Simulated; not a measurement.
# O2Br2H8, a composed functional: a self-consistent calculation at fixed positions

Program: an electronic-structure code (development build), plane waves with its own PAW datasets. The cell is a known structure type with other elements put in, at an estimated volume. It was generated, and needn't be a real material.

## Input

Lengths are in Å, energies in eV and positions fractional. Keys for the starting density, mixing and convergence are left out.

```yaml
crystal:
  lattice:
    - [5.794499, 0.0, 0.0]
    - [0.0, 5.794499, 0.0]
    - [0.0, 0.0, 4.113637]
  atoms:
    - { symbol: O, position: [0.0, 0.0, 0.0] }
    - { symbol: O, position: [0.5, 0.5, 0.0] }
    - { symbol: Br, position: [0.0, 0.5, 0.47] }
    - { symbol: Br, position: [0.5, 0.0, 0.53] }
    - { symbol: H, position: [0.0, 0.147, 0.147] }
    - { symbol: H, position: [0.353, 0.5, 0.147] }
    - { symbol: H, position: [0.0, 0.853, 0.147] }
    - { symbol: H, position: [0.647, 0.5, 0.147] }
    - { symbol: H, position: [0.5, 0.353, 0.853] }
    - { symbol: H, position: [0.853, 0.0, 0.853] }
    - { symbol: H, position: [0.5, 0.647, 0.853] }
    - { symbol: H, position: [0.147, 0.0, 0.853] }
kpoints:
  mp_grid: { grid: [3, 3, 5], shift: [0.5, 0.5, 0.0] }
magnetization:
  spin_polarized: false
scf:
  occupations: { method: cold, width: 0.1676 }
  lower_state_search: "off"
hamiltonian:
  pseudopotentials: { kind: paw }
  xc: { exchange: slater, correlation: none }
basis:
  ecutwfc: 420
```

## Result

- Free energy: -6403.6984 eV per cell, -533.6415 eV per atom (its zero depends on the PAW datasets)
- Energy extrapolated to zero smearing: -6403.6919 eV per cell
- Valence electrons: 34
- k-points at the start of the run: 9
- Spin: not polarised

Electrons near each atom are the smooth valence density's integral over a sphere (radii in Å: O 0.95, Br 1.40, H 0.66). The spheres may overlap, only waves up to 11 Å⁻¹ are summed, and the values aren't ionic charges.

| Atom | Electrons |
|---|---|
| O 1 | 6.09 |
| O 2 | 6.09 |
| Br 3 | 5.95 |
| Br 4 | 5.95 |
| H 5 | 0.83 |
| H 6 | 0.83 |
| H 7 | 0.83 |
| H 8 | 0.83 |
| H 9 | 0.83 |
| H 10 | 0.83 |
| H 11 | 0.83 |
| H 12 | 0.83 |

Long-wave Fourier components of the smooth valence density, as its integral over the cell times exp(-iG·r), in electrons:

| h k l | d, Å | Re | Im |
|---|---|---|---|
| 0 0 1 | 4.114 | 4.28 | 0.00 |
| 1 1 0 | 4.097 | 4.21 | 0.00 |
| 1 -1 0 | 4.097 | 4.21 | 0.00 |
| 0 1 1 | 3.354 | 0.00 | 2.00 |
| 0 1 -1 | 3.354 | 0.00 | -2.00 |
| 1 0 1 | 3.354 | 0.00 | -2.00 |
| 1 0 -1 | 3.354 | 0.00 | 2.00 |
| 1 1 1 | 2.903 | 14.9 | 0.00 |
| 1 1 -1 | 2.903 | 14.9 | 0.00 |
| 1 -1 1 | 2.903 | 14.9 | 0.00 |
| 1 -1 -1 | 2.903 | 14.9 | 0.00 |
| 0 2 0 | 2.897 | 15.0 | 0.00 |
| 2 0 0 | 2.897 | 15.0 | 0.00 |
| 0 2 1 | 2.369 | 4.97 | 0.00 |

This state isn't known to be the ground state.
